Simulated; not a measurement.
# Hg4Pd4, PBE with spin-orbit coupling: a self-consistent calculation at fixed positions

Program: an electronic-structure code (development build), plane waves with its own PAW datasets. The cell matches entry 1539166 of the Crystallography Open Database, at 1.003 times its volume per atom.

## Input

Lengths are in Å, energies in eV and positions fractional. Keys for the starting density, mixing and convergence are left out.

```yaml
crystal:
  lattice:
    - [4.27523744, 0.0, 0.0]
    - [0.0, 8.55047489, 0.0]
    - [0.0, 0.0, 3.70985641]
  atoms:
    - { symbol: Hg, position: [0.0, 0.0, 0.0] }
    - { symbol: Hg, position: [0.0, 0.5, 0.0] }
    - { symbol: Pd, position: [0.0, 0.25, 0.5], spin: 1, spin_axis: [0.0, 0.0, 1.0] }
    - { symbol: Pd, position: [0.0, 0.75, 0.5], spin: 1, spin_axis: [0.0, 0.0, 1.0] }
    - { symbol: Pd, position: [0.5, 0.0, 0.5], spin: 1, spin_axis: [0.0, 0.0, 1.0] }
    - { symbol: Pd, position: [0.5, 0.5, 0.5], spin: 1, spin_axis: [0.0, 0.0, 1.0] }
    - { symbol: Hg, position: [0.5, 0.25, 0.0] }
    - { symbol: Hg, position: [0.5, 0.75, 0.0] }
kpoints:
  mp_grid: { grid: [4, 2, 5], shift: [0.0, 0.0, 0.5] }
magnetization:
  noncollinear: true
  spin_orbit: true
scf:
  occupations: { method: fermi_dirac }
hamiltonian:
  pseudopotentials: { kind: paw_fr }
  xc: pbe
basis:
  ecutwfc: 420
```

## Result

- Free energy: -83317.4417 eV per cell, -10414.6802 eV per atom (its zero depends on the PAW datasets)
- Energy extrapolated to zero smearing: -83317.3917 eV per cell
- Valence electrons: 152
- k-points at the start of the run: 18
- Spin: spinor wavefunctions, with every site's spin moment under 0.01 μB

Electrons near each atom are the smooth valence density's integral over a sphere (radii in Å: Hg 1.40, Pd 1.40). The spheres may overlap, only waves up to 11 Å⁻¹ are summed, and the values aren't ionic charges.

| Atom | Electrons |
|---|---|
| Hg 1 | 18.73 |
| Hg 2 | 18.73 |
| Pd 3 | 17.27 |
| Pd 4 | 17.27 |
| Pd 5 | 17.27 |
| Pd 6 | 17.27 |
| Hg 7 | 18.73 |
| Hg 8 | 18.73 |

Long-wave Fourier components of the smooth valence density, as its integral over the cell times exp(-iG·r), in electrons:

| h k l | d, Å | Re | Im |
|---|---|---|---|
| 0 0 1 | 3.710 | 4.16 | 0.00 |
| 1 2 0 | 3.023 | 3.30 | 0.00 |
| 1 -2 0 | 3.023 | 3.30 | 0.00 |
| 1 2 1 | 2.344 | 75.2 | 0.00 |
| 1 2 -1 | 2.344 | 75.2 | 0.00 |
| 1 -2 1 | 2.344 | 75.2 | 0.00 |
| 1 -2 -1 | 2.344 | 75.2 | 0.00 |
| 0 4 0 | 2.138 | 66.9 | 0.00 |
| 2 0 0 | 2.138 | 66.9 | 0.00 |
| 0 0 2 | 1.855 | 53.5 | 0.00 |
| 0 4 1 | 1.852 | 0.93 | 0.00 |
| 0 4 -1 | 1.852 | 0.93 | 0.00 |
| 2 0 1 | 1.852 | 0.93 | 0.00 |
| 2 0 -1 | 1.852 | 0.93 | 0.00 |

This state isn't known to be the ground state.
